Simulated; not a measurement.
# LaRbTl2O7, PBE: a self-consistent calculation at fixed positions

Program: an electronic-structure code (development build), plane waves with its own PAW datasets. The cell is a known structure type with other elements put in, at an estimated volume. It was generated, and needn't be a real material.

## Input

Lengths are in Å, energies in eV and positions fractional. Keys for the starting density, mixing and convergence are left out.

```yaml
crystal:
  lattice:
    - [4.055671, 0.0, 0.0]
    - [0.0, 4.055671, 0.0]
    - [0.0, 0.0, 11.581701]
  atoms:
    - { symbol: La, position: [0.0, 0.0, 0.0] }
    - { symbol: Rb, position: [0.0, 0.0, 0.5] }
    - { symbol: Tl, position: [0.5, 0.5, 0.20139] }
    - { symbol: Tl, position: [0.5, 0.5, 0.79861] }
    - { symbol: O, position: [0.0, 0.5, 0.1634] }
    - { symbol: O, position: [0.5, 0.0, 0.1634] }
    - { symbol: O, position: [0.0, 0.5, 0.8366] }
    - { symbol: O, position: [0.5, 0.0, 0.8366] }
    - { symbol: O, position: [0.5, 0.5, 0.3569] }
    - { symbol: O, position: [0.5, 0.5, 0.6431] }
    - { symbol: O, position: [0.5, 0.5, 0.0] }
kpoints:
  mp_grid: { grid: [5, 5, 2], shift: [0.5, 0.5, 0.0] }
magnetization:
  spin_polarized: false
scf:
  occupations: { method: methfessel_paxton, width: 0.0428 }
  lower_state_search: "off"
hamiltonian:
  pseudopotentials: { kind: paw }
  xc: pbe
basis:
  ecutwfc: 420
```

## Result

- Free energy: -36366.7224 eV per cell, -3306.0657 eV per atom (its zero depends on the PAW datasets)
- Energy extrapolated to zero smearing: -36366.7228 eV per cell
- Valence electrons: 88
- k-points at the start of the run: 12
- Spin: not polarised

Electrons near each atom are the smooth valence density's integral over a sphere (radii in Å: La 1.40, Rb 1.40, Tl 1.40, O 0.95). The spheres may overlap, only waves up to 11 Å⁻¹ are summed, and the values aren't ionic charges.

| Atom | Electrons |
|---|---|
| La 1 | 8.02 |
| Rb 2 | 7.42 |
| Tl 3 | 12.07 |
| Tl 4 | 12.07 |
| O 5 | 5.61 |
| O 6 | 5.61 |
| O 7 | 5.61 |
| O 8 | 5.61 |
| O 9 | 5.62 |
| O 10 | 5.62 |
| O 11 | 5.50 |

Long-wave Fourier components of the smooth valence density, as its integral over the cell times exp(-iG·r), in electrons:

| h k l | d, Å | Re | Im |
|---|---|---|---|
| 0 0 1 | 11.582 | 19.8 | 0.00 |
| 0 0 2 | 5.791 | -9.71 | 0.00 |
| 0 1 0 | 4.056 | -21.4 | 0.00 |
| 1 0 0 | 4.056 | -21.4 | 0.00 |
| 0 0 3 | 3.861 | -19.1 | 0.00 |
| 0 1 1 | 3.828 | -3.50 | 0.00 |
| 0 1 -1 | 3.828 | -3.50 | 0.00 |
| 1 0 1 | 3.828 | -3.50 | 0.00 |
| 1 0 -1 | 3.828 | -3.50 | 0.00 |
| 0 1 2 | 3.322 | 19.0 | 0.00 |
| 0 1 -2 | 3.322 | 19.0 | 0.00 |
| 1 0 2 | 3.322 | 19.0 | 0.00 |
| 1 0 -2 | 3.322 | 19.0 | 0.00 |
| 0 0 4 | 2.895 | -1.42 | 0.00 |

This state isn't known to be the ground state.
